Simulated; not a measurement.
# CaPd5, a composed functional: a self-consistent calculation at fixed positions

Program: an electronic-structure code (development build), plane waves with its own PAW datasets. The cell matches entry 1527060 of the Crystallography Open Database, at 1.003 times its volume per atom.

## Input

Lengths are in Å, energies in eV and positions fractional. Keys for the starting density, mixing and convergence are left out.

```yaml
crystal:
  lattice:
    - [2.575921, 4.461624, 0.0]
    - [-2.575921, 4.461624, 0.0]
    - [0.0, 0.0, 4.227974]
  atoms:
    - { symbol: Ca, position: [0.0, 0.0, 0.0] }
    - { symbol: Pd, position: [0.5, 0.5, 0.5] }
    - { symbol: Pd, position: [0.5, 0.0, 0.5] }
    - { symbol: Pd, position: [0.0, 0.5, 0.5] }
    - { symbol: Pd, position: [0.3333, 0.3334, 0.0] }
    - { symbol: Pd, position: [0.6666, 0.6667, 0.0] }
kpoints:
  mp_grid: { grid: [2, 2, 3], shift: [0, 0, 0] }
magnetization:
  spin_polarized: false
scf:
  occupations: { method: cold, width: 0.0443 }
hamiltonian:
  pseudopotentials: { kind: paw }
  xc:
    exchange: hjs_pbesol
    correlation: pbesol
    exx: { coeff: 0.262, omega: 0.164 }
basis:
  ecutwfc: 420
```

## Result

The hybrid ran on the mesh above. Its free energy and density were then corrected to a 4×4×4 mesh, by adding the change that a PBEsol run showed between the two meshes.

- Free energy: -36444.5775 eV per cell, -6074.0963 eV per atom (its zero depends on the PAW datasets)
- Valence electrons: 100
- k-points at the start of the run: 6
- Spin: not polarised

Electrons near each atom are the smooth valence density's integral over a sphere (radii in Å: Ca 1.40, Pd 1.40). The spheres may overlap, only waves up to 11 Å⁻¹ are summed, and the values aren't ionic charges.

| Atom | Electrons |
|---|---|
| Ca 1 | 8.45 |
| Pd 2 | 17.64 |
| Pd 3 | 17.65 |
| Pd 4 | 17.65 |
| Pd 5 | 17.60 |
| Pd 6 | 17.60 |

Long-wave Fourier components of the smooth valence density, as its integral over the cell times exp(-iG·r), in electrons:

| h k l | d, Å | Re | Im |
|---|---|---|---|
| 0 1 0 | 4.462 | -22.0 | 0.00 |
| 1 0 0 | 4.462 | -22.0 | 0.00 |
| 1 1 0 | 4.462 | -22.0 | 0.00 |
| 0 0 1 | 4.228 | -7.17 | 0.00 |
| 0 1 1 | 3.069 | 5.64 | 0.00 |
| 0 1 -1 | 3.069 | 5.64 | 0.00 |
| 1 0 1 | 3.069 | 5.64 | 0.00 |
| 1 0 -1 | 3.069 | 5.64 | 0.00 |
| 1 1 1 | 3.069 | 5.67 | 0.00 |
| 1 1 -1 | 3.069 | 5.67 | 0.00 |
| 1 -1 0 | 2.576 | 14.9 | 0.01 |
| 1 2 0 | 2.576 | 14.9 | -0.01 |
| 2 1 0 | 2.576 | 14.9 | 0.01 |
| 0 2 0 | 2.231 | 21.3 | 0.01 |

This state isn't known to be the ground state.
